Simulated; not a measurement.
# VF3K, PBE +U: a self-consistent calculation at fixed positions

Program: an electronic-structure code (development build), plane waves with its own PAW datasets. The cell is strained, with displaced atoms. It was generated, and needn't be a real material.

## Input

Lengths are in Å, energies in eV and positions fractional. Keys for the starting density, mixing and convergence are left out.

```yaml
crystal:
  lattice:
    - [4.185674, -0.013898, -0.016345]
    - [-0.013898, 4.195935, 0.017846]
    - [-0.016345, 0.017846, 4.280277]
  atoms:
    - { symbol: V, position: [0.502212, 0.499904, 0.509979] }
    - { symbol: F, position: [0.49762, 0.510954, 0.981294] }
    - { symbol: F, position: [0.010157, 0.508153, 0.503148] }
    - { symbol: F, position: [0.500333, 0.022939, 0.497848] }
    - { symbol: K, position: [0.990625, 0.976362, 0.015284] }
kpoints:
  mp_grid: { grid: [4, 4, 4], shift: [0.5, 0.5, 0.5] }
magnetization:
  spin_polarized: true
scf:
  occupations: { method: fermi_dirac }
hamiltonian:
  pseudopotentials: { kind: paw }
  xc: pbe
  hubbard:
    projectors: all-electron-ortho-atomic
    sites: [{ species: V, l: d, u_eff: 3.35 }, { species: F, l: p, u_eff: 0.0 }]
    v: [{ species: [V, F], l: [d, p], v: 1.25, r_cut: 2.403 }]
basis:
  ecutwfc: 420
```

## Result

- Free energy: -6879.6179 eV per cell, -1375.9236 eV per atom (its zero depends on the PAW datasets)
- Energy extrapolated to zero smearing: -6879.6179 eV per cell
- Valence electrons: 43
- k-points at the start of the run: 32
- Spin: collinear
- Total spin moment of the cell: about 3.0 μB

Electrons near each atom are the smooth valence density's integral over a sphere (radii in Å: V 1.40, F 0.96, K 1.40). The spheres may overlap, only waves up to 11 Å⁻¹ are summed, and the values aren't ionic charges. The spin moments are the program's own, from other spheres that don't overlap.

| Atom | Electrons | Spin moment, μB |
|---|---|---|
| V 1 | 12.23 | 2.17 |
| F 2 | 6.72 | 0.02 |
| F 3 | 6.73 | 0.03 |
| F 4 | 6.73 | 0.03 |
| K 5 | 7.81 | 0.00 |

Long-wave Fourier components of the smooth valence density, as its integral over the cell times exp(-iG·r), in electrons:

| h k l | d, Å | Re | Im |
|---|---|---|---|
| 0 0 1 | 4.280 | -9.98 | 0.80 |
| 0 1 0 | 4.196 | -10.0 | 0.79 |
| 1 0 0 | 4.186 | -9.90 | 0.03 |
| 0 1 1 | 3.009 | 7.94 | -0.20 |
| 1 0 -1 | 3.004 | 7.87 | 1.93 |
| 0 1 -1 | 2.984 | 7.85 | 3.48 |
| 1 0 1 | 2.981 | 7.89 | -1.04 |
| 1 -1 0 | 2.973 | 7.85 | -0.83 |
| 1 1 0 | 2.954 | 7.77 | 2.06 |
| 1 -1 -1 | 2.455 | 11.3 | 0.17 |
| 1 1 1 | 2.432 | 11.2 | 0.01 |
| 1 1 -1 | 2.430 | 10.9 | -1.22 |
| 1 -1 1 | 2.429 | 11.1 | 1.38 |
| 0 0 2 | 2.140 | 22.3 | -0.46 |

This state isn't known to be the ground state.
